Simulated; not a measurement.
# TmH2, PBE: a self-consistent calculation at fixed positions

Program: an electronic-structure code (development build), plane waves with its own PAW datasets. The cell is strained, with displaced atoms. It was generated, and needn't be a real material.

## Input

Lengths are in Å, energies in eV and positions fractional. Keys for the starting density, mixing and convergence are left out.

```yaml
crystal:
  lattice:
    - [0.033552, 2.393948, 2.458664]
    - [2.508082, 0.007004, 2.485211]
    - [2.621264, 2.533677, -0.106178]
  atoms:
    - { symbol: Tm, position: [0.004299, 0.997605, 0.008929] }
    - { symbol: H, position: [0.254924, 0.255003, 0.238568] }
    - { symbol: H, position: [0.756697, 0.744418, 0.748324] }
kpoints:
  mp_grid: { grid: [6, 6, 6], shift: [0.0, 0.5, 0.5] }
magnetization:
  spin_polarized: false
scf:
  occupations: { method: methfessel_paxton, width: 0.0883 }
  lower_state_search: "off"
hamiltonian:
  pseudopotentials: { kind: paw }
  xc: pbe
basis:
  ecutwfc: 420
```

## Result

- Free energy: -12944.4902 eV per cell, -4314.8301 eV per atom (its zero depends on the PAW datasets)
- Energy extrapolated to zero smearing: -12944.4909 eV per cell
- Valence electrons: 25
- k-points at the start of the run: 108
- Spin: not polarised

Electrons near each atom are the smooth valence density's integral over a sphere (radii in Å: Tm 1.40, H 0.66). The spheres may overlap, only waves up to 11 Å⁻¹ are summed, and the values aren't ionic charges.

| Atom | Electrons |
|---|---|
| Tm 1 | 21.03 |
| H 2 | 0.72 |
| H 3 | 0.71 |

Long-wave Fourier components of the smooth valence density, as its integral over the cell times exp(-iG·r), in electrons:

| h k l | d, Å | Re | Im |
|---|---|---|---|
| 0 0 1 | 3.037 | 15.9 | -0.89 |
| 1 1 1 | 2.871 | 15.3 | -1.04 |
| 0 1 0 | 2.862 | 15.3 | 0.23 |
| 1 0 0 | 2.818 | 15.2 | -0.41 |
| 0 1 1 | 2.544 | 12.8 | -0.65 |
| 1 1 0 | 2.522 | 12.8 | -0.12 |
| 1 0 1 | 2.455 | 12.5 | -1.16 |
| 1 1 2 | 1.819 | 11.3 | -1.27 |
| 1 0 -1 | 1.817 | 11.4 | 0.24 |
| 0 1 -1 | 1.806 | 11.3 | 0.71 |
| 1 2 1 | 1.765 | 11.0 | -0.53 |
| 1 -1 0 | 1.718 | 10.6 | -0.44 |
| 2 1 1 | 1.715 | 10.5 | -0.95 |
| 0 1 2 | 1.574 | 8.66 | -0.85 |

This state isn't known to be the ground state.
